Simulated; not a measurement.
# Al2CrBr3, r2SCAN: a self-consistent calculation at fixed positions

Program: an electronic-structure code (development build), plane waves with its own PAW datasets. The cell is a known structure type with other elements put in, at an estimated volume. It was generated, and needn't be a real material.

## Input

Lengths are in Å, energies in eV and positions fractional. Keys for the starting density, mixing and convergence are left out.

```yaml
crystal:
  lattice:
    - [2.861813, 4.956804, 0.0]
    - [-2.861813, 4.956804, 0.0]
    - [0.0, 0.0, 4.649868]
  atoms:
    - { symbol: Al, position: [0.3333, 0.3334, 0.0] }
    - { symbol: Al, position: [0.6666, 0.6667, 0.0] }
    - { symbol: Cr, position: [0.0, 0.0, 0.0] }
    - { symbol: Br, position: [0.5, 0.5, 0.5] }
    - { symbol: Br, position: [0.5, 0.0, 0.5] }
    - { symbol: Br, position: [0.0, 0.5, 0.5] }
kpoints:
  mp_grid: { grid: [4, 4, 4], shift: [0.0, 0.0, 0.0] }
magnetization:
  spin_polarized: false
scf:
  occupations: { method: gaussian, width: 0.0389 }
  lower_state_search: "off"
hamiltonian:
  pseudopotentials: { kind: paw }
  xc: r2scan
basis:
  ecutwfc: 500
```

## Result

- Free energy: -12833.1541 eV per cell, -2138.8590 eV per atom (its zero depends on the PAW datasets)
- Energy extrapolated to zero smearing: -12833.1475 eV per cell
- Valence electrons: 41
- k-points at the start of the run: 21
- Spin: not polarised

Electrons near each atom are the smooth valence density's integral over a sphere (radii in Å: Al 1.40, Cr 1.40, Br 1.40). The spheres may overlap, only waves up to 11 Å⁻¹ are summed, and the values aren't ionic charges.

| Atom | Electrons |
|---|---|
| Al 1 | 1.72 |
| Al 2 | 1.72 |
| Cr 3 | 12.60 |
| Br 4 | 6.21 |
| Br 5 | 6.21 |
| Br 6 | 6.21 |

Long-wave Fourier components of the smooth valence density, as its integral over the cell times exp(-iG·r), in electrons:

| h k l | d, Å | Re | Im |
|---|---|---|---|
| 0 1 0 | 4.957 | 5.11 | 0.00 |
| 1 0 0 | 4.957 | 5.11 | 0.00 |
| 1 1 0 | 4.957 | 5.11 | 0.00 |
| 0 0 1 | 4.650 | -0.18 | 0.00 |
| 0 1 1 | 3.391 | 12.8 | 0.00 |
| 0 1 -1 | 3.391 | 12.8 | 0.00 |
| 1 0 1 | 3.391 | 12.8 | 0.00 |
| 1 0 -1 | 3.391 | 12.8 | 0.00 |
| 1 1 1 | 3.391 | 12.8 | 0.00 |
| 1 1 -1 | 3.391 | 12.8 | 0.00 |
| 1 -1 0 | 2.862 | 6.86 | 0.00 |
| 1 2 0 | 2.862 | 6.86 | 0.00 |
| 2 1 0 | 2.862 | 6.86 | 0.00 |
| 0 2 0 | 2.478 | 13.5 | 0.00 |

This state isn't known to be the ground state.
